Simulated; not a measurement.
# Si2Mn2Ho, r2SCAN: a self-consistent calculation at fixed positions

Program: an electronic-structure code (development build), plane waves with its own PAW datasets. The cell is a known structure type with other elements put in, at an estimated volume. It was generated, and needn't be a real material.

## Input

Lengths are in Å, energies in eV and positions fractional. Keys for the starting density, mixing and convergence are left out.

```yaml
crystal:
  lattice:
    - [0.0, 4.088876, 0.0]
    - [4.088876, 0.0, 0.0]
    - [2.044438, 2.044438, -4.791502]
  atoms:
    - { symbol: Si, position: [0.381, 0.381, 0.238] }
    - { symbol: Si, position: [0.619, 0.619, 0.762] }
    - { symbol: Mn, position: [0.75, 0.25, 0.5] }
    - { symbol: Mn, position: [0.25, 0.75, 0.5] }
    - { symbol: Ho, position: [0.0, 0.0, 0.0] }
kpoints:
  mp_grid: { grid: [5, 5, 4], shift: [0.0, 0.0, 0.5] }
magnetization:
  spin_polarized: false
scf:
  occupations: { method: fermi_dirac }
  lower_state_search: standard
hamiltonian:
  pseudopotentials: { kind: paw }
  xc: r2scan
basis:
  ecutwfc: 500
```

## Result

- Free energy: -20415.0511 eV per cell, -4083.0102 eV per atom (its zero depends on the PAW datasets)
- Energy extrapolated to zero smearing: -20414.7853 eV per cell
- Valence electrons: 59
- k-points at the start of the run: 30
- Spin: not polarised

Electrons near each atom are the smooth valence density's integral over a sphere (radii in Å: Si 1.40, Mn 1.40, Ho 1.40). The spheres may overlap, only waves up to 11 Å⁻¹ are summed, and the values aren't ionic charges.

| Atom | Electrons |
|---|---|
| Si 1 | 3.83 |
| Si 2 | 3.83 |
| Mn 3 | 14.75 |
| Mn 4 | 14.75 |
| Ho 5 | 18.89 |

Long-wave Fourier components of the smooth valence density, as its integral over the cell times exp(-iG·r), in electrons:

| h k l | d, Å | Re | Im |
|---|---|---|---|
| 0 0 1 | 4.792 | -8.24 | 0.00 |
| 0 1 0 | 3.761 | 12.8 | 0.00 |
| 0 1 1 | 3.761 | 12.8 | 0.00 |
| 1 0 0 | 3.761 | 12.8 | 0.00 |
| 1 0 1 | 3.761 | 12.8 | 0.00 |
| 1 1 1 | 2.891 | -5.19 | 0.00 |
| 1 -1 0 | 2.891 | -5.20 | 0.00 |
| 0 1 2 | 2.517 | 12.5 | 0.00 |
| 0 1 -1 | 2.517 | 12.5 | 0.00 |
| 1 0 2 | 2.517 | 12.5 | 0.00 |
| 1 0 -1 | 2.517 | 12.5 | 0.00 |
| 1 1 0 | 2.475 | 29.8 | 0.00 |
| 1 1 2 | 2.475 | 29.8 | 0.00 |
| 1 -1 1 | 2.475 | 29.8 | 0.00 |

This state isn't known to be the ground state.
